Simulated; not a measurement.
# Ta2Se6Ag2, r2SCAN: a self-consistent calculation at fixed positions

Program: an electronic-structure code (development build), plane waves with its own PAW datasets. The cell is a known structure type with other elements put in, then strained and with its atoms displaced. It was generated, and needn't be a real material.

## Input

Lengths are in Å, energies in eV and positions fractional. Keys for the starting density, mixing and convergence are left out.

```yaml
crystal:
  lattice:
    - [3.445354, 0.113003, 0.042703]
    - [1.487318, -7.313607, 0.054995]
    - [-0.098027, 0.03708, -8.055645]
  atoms:
    - { symbol: Ta, position: [0.254687, 0.480357, 0.768955] }
    - { symbol: Ta, position: [0.805428, 0.496508, 0.254471] }
    - { symbol: Se, position: [0.876648, 0.22326, 0.797588] }
    - { symbol: Se, position: [0.077728, 0.793422, 0.265239] }
    - { symbol: Ag, position: [0.093205, 0.012804, 0.477395] }
    - { symbol: Ag, position: [0.01838, 0.990257, 0.019461] }
    - { symbol: Se, position: [0.578664, 0.655052, 0.569271] }
    - { symbol: Se, position: [0.345997, 0.356699, 0.072079] }
    - { symbol: Se, position: [0.328727, 0.319041, 0.431795] }
    - { symbol: Se, position: [0.61449, 0.675407, 0.932391] }
kpoints:
  mp_grid: { grid: [5, 3, 3], shift: [0.0, 0.0, 0.5] }
magnetization:
  spin_polarized: false
scf:
  occupations: { method: fermi_dirac }
  lower_state_search: "off"
hamiltonian:
  pseudopotentials: { kind: paw }
  xc: r2scan
basis:
  ecutwfc: 500
```

## Result

- Free energy: -67968.8116 eV per cell, -6796.8812 eV per atom (its zero depends on the PAW datasets)
- Energy extrapolated to zero smearing: -67968.7932 eV per cell
- Valence electrons: 160
- k-points at the start of the run: 23
- Spin: not polarised

Electrons near each atom are the smooth valence density's integral over a sphere (radii in Å: Ta 1.40, Se 1.40, Ag 1.40). The spheres may overlap, only waves up to 11 Å⁻¹ are summed, and the values aren't ionic charges.

| Atom | Electrons |
|---|---|
| Ta 1 | 11.31 |
| Ta 2 | 11.27 |
| Se 3 | 15.27 |
| Se 4 | 15.31 |
| Ag 5 | 18.09 |
| Ag 6 | 18.09 |
| Se 7 | 15.15 |
| Se 8 | 15.39 |
| Se 9 | 15.25 |
| Se 10 | 15.22 |

Long-wave Fourier components of the smooth valence density, as its integral over the cell times exp(-iG·r), in electrons:

| h k l | d, Å | Re | Im |
|---|---|---|---|
| 0 0 1 | 8.053 | 3.99 | -5.64 |
| 0 1 0 | 7.358 | -11.5 | -1.87 |
| 0 1 -1 | 5.460 | -9.12 | 4.80 |
| 0 1 1 | 5.404 | 5.85 | -6.03 |
| 0 0 2 | 4.027 | 21.7 | 12.0 |
| 0 2 0 | 3.679 | -0.38 | 4.10 |
| 0 1 -2 | 3.548 | 15.9 | -3.32 |
| 0 1 2 | 3.517 | 26.9 | 3.01 |
| 1 0 0 | 3.398 | 14.7 | -13.5 |
| 0 2 -1 | 3.360 | -24.7 | 10.5 |
| 0 2 1 | 3.333 | 25.7 | 0.87 |
| 1 1 0 | 3.302 | 26.3 | -9.49 |
| 1 0 -1 | 3.156 | 18.0 | 20.6 |
| 1 0 1 | 3.106 | -10.4 | -0.52 |

This state isn't known to be the ground state.
